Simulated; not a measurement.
# ZrBaO3, PBE with spin-orbit coupling: a self-consistent calculation at fixed positions

Program: an electronic-structure code (development build), plane waves with its own PAW datasets. The cell is strained, with displaced atoms. It was generated, and needn't be a real material.

## Input

Lengths are in Å, energies in eV and positions fractional. Keys for the starting density, mixing and convergence are left out.

```yaml
crystal:
  lattice:
    - [4.146713, 0.047012, -0.045892]
    - [0.047012, 4.159735, -0.056574]
    - [-0.045892, -0.056574, 4.076701]
  atoms:
    - { symbol: Zr, position: [0.001231, 0.021874, 0.030184] }
    - { symbol: Ba, position: [0.50558, 0.507478, 0.505198] }
    - { symbol: O, position: [0.498304, 0.979822, 0.995761] }
    - { symbol: O, position: [0.040738, 0.504528, 0.053773] }
    - { symbol: O, position: [0.016192, 0.973687, 0.517364] }
kpoints:
  mp_grid: { grid: [4, 4, 5], shift: [0.0, 0.0, 0.5] }
magnetization:
  noncollinear: true
  spin_orbit: true
scf:
  occupations: { method: fermi_dirac }
hamiltonian:
  pseudopotentials: { kind: paw_fr }
  xc: pbe
basis:
  ecutwfc: 420
```

## Result

- Free energy: -11849.8823 eV per cell, -2369.9765 eV per atom (its zero depends on the PAW datasets)
- Energy extrapolated to zero smearing: -11849.8823 eV per cell
- Valence electrons: 40
- k-points at the start of the run: 42
- Spin: spinor wavefunctions, with every site's spin moment under 0.01 μB

Electrons near each atom are the smooth valence density's integral over a sphere (radii in Å: Zr 1.40, Ba 1.40, O 0.95). The spheres may overlap, only waves up to 11 Å⁻¹ are summed, and the values aren't ionic charges.

| Atom | Electrons |
|---|---|
| Zr 1 | 10.64 |
| Ba 2 | 7.42 |
| O 3 | 5.74 |
| O 4 | 5.75 |
| O 5 | 5.77 |

Long-wave Fourier components of the smooth valence density, as its integral over the cell times exp(-iG·r), in electrons:

| h k l | d, Å | Re | Im |
|---|---|---|---|
| 0 1 0 | 4.158 | 7.52 | 0.88 |
| 1 0 0 | 4.145 | 7.50 | -1.81 |
| 0 0 1 | 4.075 | 7.26 | -2.33 |
| 1 1 0 | 2.969 | 4.79 | -0.19 |
| 0 1 -1 | 2.950 | 4.95 | -1.90 |
| 1 0 -1 | 2.938 | 4.44 | 1.44 |
| 1 -1 0 | 2.904 | 4.39 | 1.13 |
| 1 0 1 | 2.875 | 3.57 | -3.06 |
| 0 1 1 | 2.872 | 4.27 | -0.05 |
| 1 1 -1 | 2.440 | -9.15 | -1.00 |
| 1 -1 1 | 2.369 | -8.02 | 3.53 |
| 1 -1 -1 | 2.361 | -8.95 | 2.00 |
| 1 1 1 | 2.360 | -8.32 | 0.54 |
| 0 2 0 | 2.079 | 13.9 | 0.65 |

This state isn't known to be the ground state.
